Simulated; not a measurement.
# TaN, r2SCAN with spin-orbit coupling: a self-consistent calculation at fixed positions

Program: an electronic-structure code (development build), plane waves with its own PAW datasets. The cell is a known structure type with other elements put in, at an estimated volume. It was generated, and needn't be a real material.

## Input

Lengths are in Å, energies in eV and positions fractional. Keys for the starting density, mixing and convergence are left out.

```yaml
crystal:
  lattice:
    - [0.0, 2.201427, 2.201427]
    - [2.201427, 0.0, 2.201427]
    - [2.201427, 2.201427, 0.0]
  atoms:
    - { symbol: Ta, position: [0.5, 0.5, 0.5] }
    - { symbol: "N", position: [0.0, 0.0, 0.0] }
kpoints:
  mp_grid: { grid: [7, 7, 7], shift: [0.0, 0.0, 0.0] }
magnetization:
  noncollinear: true
  spin_orbit: true
scf:
  occupations: { method: methfessel_paxton, width: 0.2855 }
hamiltonian:
  pseudopotentials: { kind: paw_fr }
  xc: r2scan
basis:
  ecutwfc: 500
```

## Result

- Free energy: -10307.1569 eV per cell, -5153.5785 eV per atom (its zero depends on the PAW datasets)
- Energy extrapolated to zero smearing: -10307.1560 eV per cell
- Valence electrons: 18
- k-points at the start of the run: 20
- Spin: spinor wavefunctions, with every site's spin moment under 0.01 μB

Electrons near each atom are the smooth valence density's integral over a sphere (radii in Å: Ta 1.40, N 1.02). The spheres may overlap, only waves up to 11 Å⁻¹ are summed, and the values aren't ionic charges.

| Atom | Electrons |
|---|---|
| Ta 1 | 11.60 |
| N 2 | 5.16 |

Long-wave Fourier components of the smooth valence density, as its integral over the cell times exp(-iG·r), in electrons:

| h k l | d, Å | Re | Im |
|---|---|---|---|
| 0 0 1 | 2.542 | -2.35 | 0.00 |
| 0 1 0 | 2.542 | -2.35 | 0.00 |
| 1 0 0 | 2.542 | -2.35 | 0.00 |
| 1 1 1 | 2.542 | -2.35 | 0.00 |
| 0 1 1 | 2.201 | 6.62 | 0.00 |
| 1 0 1 | 2.201 | 6.62 | 0.00 |
| 1 1 0 | 2.201 | 6.62 | 0.00 |
| 0 1 -1 | 1.557 | 2.97 | 0.00 |
| 1 0 -1 | 1.557 | 2.97 | 0.00 |
| 1 1 2 | 1.557 | 2.97 | 0.00 |
| 1 2 1 | 1.557 | 2.97 | 0.00 |
| 1 -1 0 | 1.557 | 2.97 | 0.00 |
| 2 1 1 | 1.557 | 2.97 | 0.00 |
| 1 1 -1 | 1.327 | -0.23 | 0.00 |

This state isn't known to be the ground state.
